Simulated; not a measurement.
# Pt4Si4Nd2, a composed functional: a self-consistent calculation at fixed positions

Program: an electronic-structure code (development build), plane waves with its own PAW datasets. The cell is strained, with displaced atoms. It was generated, and needn't be a real material.

## Input

Lengths are in Å, energies in eV and positions fractional. Keys for the starting density, mixing and convergence are left out.

```yaml
crystal:
  lattice:
    - [-2.049779, 2.041678, 4.728221]
    - [4.098748, -0.019852, 0.008242]
    - [2.010074, 6.484231, -4.900861]
  atoms:
    - { symbol: Pt, position: [0.135784, 0.22068, 0.635406] }
    - { symbol: Pt, position: [0.633952, 0.226904, 0.143303] }
    - { symbol: Pt, position: [0.401295, 0.758447, 0.867883] }
    - { symbol: Pt, position: [0.873458, 0.756225, 0.357769] }
    - { symbol: Si, position: [0.061409, 0.388649, 0.326339] }
    - { symbol: Si, position: [0.563052, 0.342022, 0.824979] }
    - { symbol: Si, position: [0.448842, 0.64136, 0.184418] }
    - { symbol: Si, position: [0.943546, 0.646645, 0.691115] }
    - { symbol: Nd, position: [0.980543, 0.992824, 0.999448] }
    - { symbol: Nd, position: [0.538233, 0.026616, 0.50517] }
kpoints:
  mp_grid: { grid: [4, 5, 3], shift: [0.0, 0.5, 0.5] }
magnetization:
  spin_polarized: false
scf:
  occupations: { method: fermi_dirac }
  lower_state_search: "off"
hamiltonian:
  pseudopotentials: { kind: paw }
  xc: { exchange: r2scan, correlation: pbesol }
basis:
  ecutwfc: 500
```

## Result

- Free energy: -67480.9404 eV per cell, -6748.0940 eV per atom (its zero depends on the PAW datasets)
- Energy extrapolated to zero smearing: -67480.6119 eV per cell
- Valence electrons: 116
- k-points at the start of the run: 31
- Spin: not polarised

Electrons near each atom are the smooth valence density's integral over a sphere (radii in Å: Pt 1.40, Si 1.40, Nd 1.40). The spheres may overlap, only waves up to 11 Å⁻¹ are summed, and the values aren't ionic charges.

| Atom | Electrons |
|---|---|
| Pt 1 | 17.48 |
| Pt 2 | 17.53 |
| Pt 3 | 17.51 |
| Pt 4 | 17.54 |
| Si 5 | 4.17 |
| Si 6 | 4.26 |
| Si 7 | 4.17 |
| Si 8 | 4.02 |
| Nd 9 | 11.60 |
| Nd 10 | 11.59 |

Long-wave Fourier components of the smooth valence density, as its integral over the cell times exp(-iG·r), in electrons:

| h k l | d, Å | Re | Im |
|---|---|---|---|
| 0 0 1 | 7.902 | 0.27 | -0.70 |
| 1 0 0 | 5.001 | -1.62 | 5.71 |
| 1 0 -1 | 4.772 | -38.9 | 2.79 |
| 0 0 2 | 3.951 | 3.48 | 0.02 |
| 1 0 1 | 3.832 | 15.2 | -0.97 |
| 0 1 0 | 3.771 | 17.5 | -0.53 |
| 1 -1 -1 | 3.761 | 10.7 | 0.18 |
| 1 -1 0 | 3.625 | 1.44 | 1.86 |
| 0 1 1 | 3.604 | 0.37 | 3.71 |
| 1 0 -2 | 3.539 | 1.62 | 1.57 |
| 0 1 -1 | 3.233 | -0.32 | 1.48 |
| 1 -1 -2 | 3.206 | 1.51 | 2.04 |
| 1 -1 1 | 2.967 | -25.1 | 5.53 |
| 0 1 2 | 2.940 | -26.2 | -3.63 |

This state isn't known to be the ground state.
